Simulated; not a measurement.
# Ni2GeBNb2, PBE: a self-consistent calculation at fixed positions

Program: an electronic-structure code (development build), plane waves with its own PAW datasets. The cell is a crystal's, with a point defect. It was generated, and needn't be a real material.

## Input

Lengths are in Å, energies in eV and positions fractional. Keys for the starting density, mixing and convergence are left out.

```yaml
crystal:
  lattice:
    - [3.528012, 0.03266, 0.085324]
    - [1.696797, -6.996157, 0.059142]
    - [-0.081329, 0.007633, -3.282759]
  atoms:
    - { symbol: Ni, position: [0.225468, 0.416432, 0.721684] }
    - { symbol: Ni, position: [0.696852, 0.581872, 0.282045] }
    - { symbol: Ge, position: [0.504507, 0.072753, 0.730233] }
    - { symbol: B, position: [0.564201, 0.901931, 0.172969] }
    - { symbol: Nb, position: [0.057252, 0.801739, 0.753404] }
    - { symbol: Nb, position: [0.876791, 0.189647, 0.26879] }
kpoints:
  mp_grid: { grid: [5, 3, 6], shift: [0.5, 0.5, 0.0] }
magnetization:
  spin_polarized: false
scf:
  occupations: { method: fermi_dirac, width: 0.0436 }
  lower_state_search: "off"
hamiltonian:
  pseudopotentials: { kind: paw }
  xc: pbe
basis:
  ecutwfc: 420
```

## Result

- Free energy: -25234.2240 eV per cell, -4205.7040 eV per atom (its zero depends on the PAW datasets)
- Energy extrapolated to zero smearing: -25234.2117 eV per cell
- Valence electrons: 79
- k-points at the start of the run: 46
- Spin: not polarised

Electrons near each atom are the smooth valence density's integral over a sphere (radii in Å: Ni 1.38, Ge 1.40, B 1.15, Nb 1.40). The spheres may overlap, only waves up to 11 Å⁻¹ are summed, and the values aren't ionic charges.

| Atom | Electrons |
|---|---|
| Ni 1 | 17.61 |
| Ni 2 | 17.56 |
| Ge 3 | 14.24 |
| B 4 | 3.17 |
| Nb 5 | 11.44 |
| Nb 6 | 11.58 |

Long-wave Fourier components of the smooth valence density, as its integral over the cell times exp(-iG·r), in electrons:

| h k l | d, Å | Re | Im |
|---|---|---|---|
| 0 1 0 | 7.011 | -8.01 | -4.13 |
| 0 2 0 | 3.506 | 9.74 | -7.20 |
| 1 0 0 | 3.433 | -1.59 | 3.12 |
| 1 1 0 | 3.403 | -10.5 | 4.42 |
| 0 0 1 | 3.280 | -6.59 | 8.80 |
| 0 1 -1 | 2.977 | -1.98 | -5.60 |
| 0 1 1 | 2.965 | 9.35 | 8.97 |
| 1 -1 0 | 2.840 | 2.92 | 0.37 |
| 1 2 0 | 2.789 | 10.9 | 11.0 |
| 1 0 -1 | 2.429 | -27.5 | 0.35 |
| 1 1 -1 | 2.421 | 32.6 | 13.8 |
| 0 2 -1 | 2.401 | 17.0 | -2.29 |
| 0 2 1 | 2.389 | -21.8 | 6.25 |
| 0 3 0 | 2.337 | -7.31 | -7.94 |

This state isn't known to be the ground state.
